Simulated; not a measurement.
# Ti2O6B2, a composed functional: a self-consistent calculation at fixed positions

Program: an electronic-structure code (development build), plane waves with its own PAW datasets. The cell is a known structure type with other elements put in, then strained and with its atoms displaced. It was generated, and needn't be a real material.

## Input

Lengths are in Å, energies in eV and positions fractional. Keys for the starting density, mixing and convergence are left out.

```yaml
crystal:
  lattice:
    - [2.237314, 3.869847, 0.000631]
    - [-2.185291, 3.839811, 0.008781]
    - [-2.21133, 1.275721, 4.642538]
  atoms:
    - { symbol: Ti, position: [0.994, 0.998121, 0.997763] }
    - { symbol: Ti, position: [0.497244, 0.998104, 0.512155] }
    - { symbol: O, position: [0.965767, 0.787381, 0.746678] }
    - { symbol: O, position: [0.249378, 0.210144, 0.750027] }
    - { symbol: O, position: [0.542745, 0.501486, 0.740409] }
    - { symbol: O, position: [0.036728, 0.221206, 0.255519] }
    - { symbol: O, position: [0.750559, 0.783565, 0.250826] }
    - { symbol: O, position: [0.465422, 0.505684, 0.252676] }
    - { symbol: B, position: [0.249144, 0.500394, 0.754572] }
    - { symbol: B, position: [0.749883, 0.496791, 0.253143] }
kpoints:
  mp_grid: { grid: [3, 3, 2], shift: [0, 0, 0] }
magnetization:
  spin_polarized: false
scf:
  occupations: { method: fermi_dirac }
hamiltonian:
  pseudopotentials: { kind: paw }
  xc:
    exchange: pbe
    correlation: pbe
    exx: [{ coeff: 0.176, omega: 0.422 }, { coeff: 0.057 }]
basis:
  ecutwfc: 420
```

## Result

The hybrid ran on the mesh above. Its free energy and density were then corrected to a 5×5×4 mesh, by adding the change that a PBE run showed between the two meshes.

- Free energy: -8721.8288 eV per cell, -872.1829 eV per atom (its zero depends on the PAW datasets)
- Valence electrons: 66
- k-points at the start of the run: 10
- Spin: not polarised

Electrons near each atom are the smooth valence density's integral over a sphere (radii in Å: Ti 1.40, O 0.95, B 1.15). The spheres may overlap, only waves up to 11 Å⁻¹ are summed, and the values aren't ionic charges.

| Atom | Electrons |
|---|---|
| Ti 1 | 11.91 |
| Ti 2 | 12.04 |
| O 3 | 6.16 |
| O 4 | 6.12 |
| O 5 | 6.10 |
| O 6 | 6.14 |
| O 7 | 6.12 |
| O 8 | 6.13 |
| B 9 | 6.71 |
| B 10 | 7.24 |

Long-wave Fourier components of the smooth valence density, as its integral over the cell times exp(-iG·r), in electrons:

| h k l | d, Å | Re | Im |
|---|---|---|---|
| 0 0 1 | 4.637 | -0.70 | 0.77 |
| 1 0 0 | 3.716 | 0.10 | 0.36 |
| 1 1 0 | 3.712 | -0.13 | -0.52 |
| 0 1 1 | 3.682 | 0.39 | 1.27 |
| 1 0 -1 | 3.377 | 7.71 | 0.69 |
| 1 1 1 | 3.375 | 7.31 | 0.56 |
| 0 1 0 | 3.338 | 7.40 | 0.38 |
| 1 0 1 | 2.581 | 19.2 | -0.05 |
| 1 1 -1 | 2.579 | 18.8 | 0.85 |
| 0 1 2 | 2.575 | 19.5 | -0.52 |
| 0 0 2 | 2.318 | -12.4 | -0.83 |
| 1 0 -2 | 2.259 | -0.25 | -1.45 |
| 1 1 2 | 2.259 | 0.44 | 1.26 |
| 0 1 -1 | 2.243 | 0.23 | -0.83 |

This state isn't known to be the ground state.
